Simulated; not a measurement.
# Sb2I6, r2SCAN: a self-consistent calculation at fixed positions

Program: an electronic-structure code (development build), plane waves with its own PAW datasets. The cell is a slab in vacuum. It was generated, and needn't be a real material.

## Input

Lengths are in Å, energies in eV and positions fractional. Keys for the starting density, mixing and convergence are left out.

```yaml
crystal:
  lattice:
    - [8.434115, 0.0, 0.0]
    - [-3.611062, 6.771495, 0.0]
    - [0.0, 0.0, 14.094032]
  atoms:
    - { symbol: Sb, position: [0.365349, 0.404497, 0.305776] }
    - { symbol: Sb, position: [0.368861, 0.926339, 0.148843] }
    - { symbol: I, position: [0.106137, 0.630113, 0.255621] }
    - { symbol: I, position: [0.993596, 0.047792, 0.417427] }
    - { symbol: I, position: [0.187222, 0.17544, 0.096422] }
    - { symbol: I, position: [0.645874, 0.724954, 0.195258] }
    - { symbol: I, position: [0.725558, 0.269414, 0.037156] }
    - { symbol: I, position: [0.553554, 0.168023, 0.348704] }
kpoints:
  mp_grid: { grid: [3, 3, 1], shift: [0.5, 0.0, 0.0] }
magnetization:
  spin_polarized: false
scf:
  occupations: { method: cold, width: 0.0182 }
  lower_state_search: "off"
hamiltonian:
  pseudopotentials: { kind: paw }
  xc: r2scan
basis:
  ecutwfc: 500
```

## Result

- Free energy: -58166.2445 eV per cell, -7270.7806 eV per atom (its zero depends on the PAW datasets)
- Energy extrapolated to zero smearing: -58166.2445 eV per cell
- Valence electrons: 132
- k-points at the start of the run: 5
- Spin: not polarised

Electrons near each atom are the smooth valence density's integral over a sphere (radii in Å: Sb 1.40, I 1.40). The spheres may overlap, only waves up to 11 Å⁻¹ are summed, and the values aren't ionic charges.

| Atom | Electrons |
|---|---|
| Sb 1 | 12.67 |
| Sb 2 | 12.72 |
| I 3 | 15.05 |
| I 4 | 15.00 |
| I 5 | 14.97 |
| I 6 | 15.00 |
| I 7 | 15.01 |
| I 8 | 14.98 |

Long-wave Fourier components of the smooth valence density, as its integral over the cell times exp(-iG·r), in electrons:

| h k l | d, Å | Re | Im |
|---|---|---|---|
| 0 0 1 | 14.094 | 14.3 | -92.1 |
| 1 0 0 | 7.442 | -10.5 | -10.0 |
| 0 0 2 | 7.047 | -19.0 | -6.27 |
| 1 -1 0 | 6.870 | 2.24 | -6.67 |
| 0 1 0 | 6.771 | 15.2 | -21.9 |
| 1 0 1 | 6.581 | -23.2 | 15.1 |
| 1 0 -1 | 6.581 | 6.45 | -11.1 |
| 1 -1 1 | 6.175 | -17.2 | -7.42 |
| 1 -1 -1 | 6.175 | -10.6 | -2.12 |
| 0 1 1 | 6.104 | -4.31 | -7.03 |
| 0 1 -1 | 6.104 | -1.83 | -0.22 |
| 1 0 2 | 5.117 | 9.84 | 20.6 |
| 1 0 -2 | 5.117 | 20.9 | 11.6 |
| 1 -1 2 | 4.919 | 2.07 | 1.42 |

This state isn't known to be the ground state.
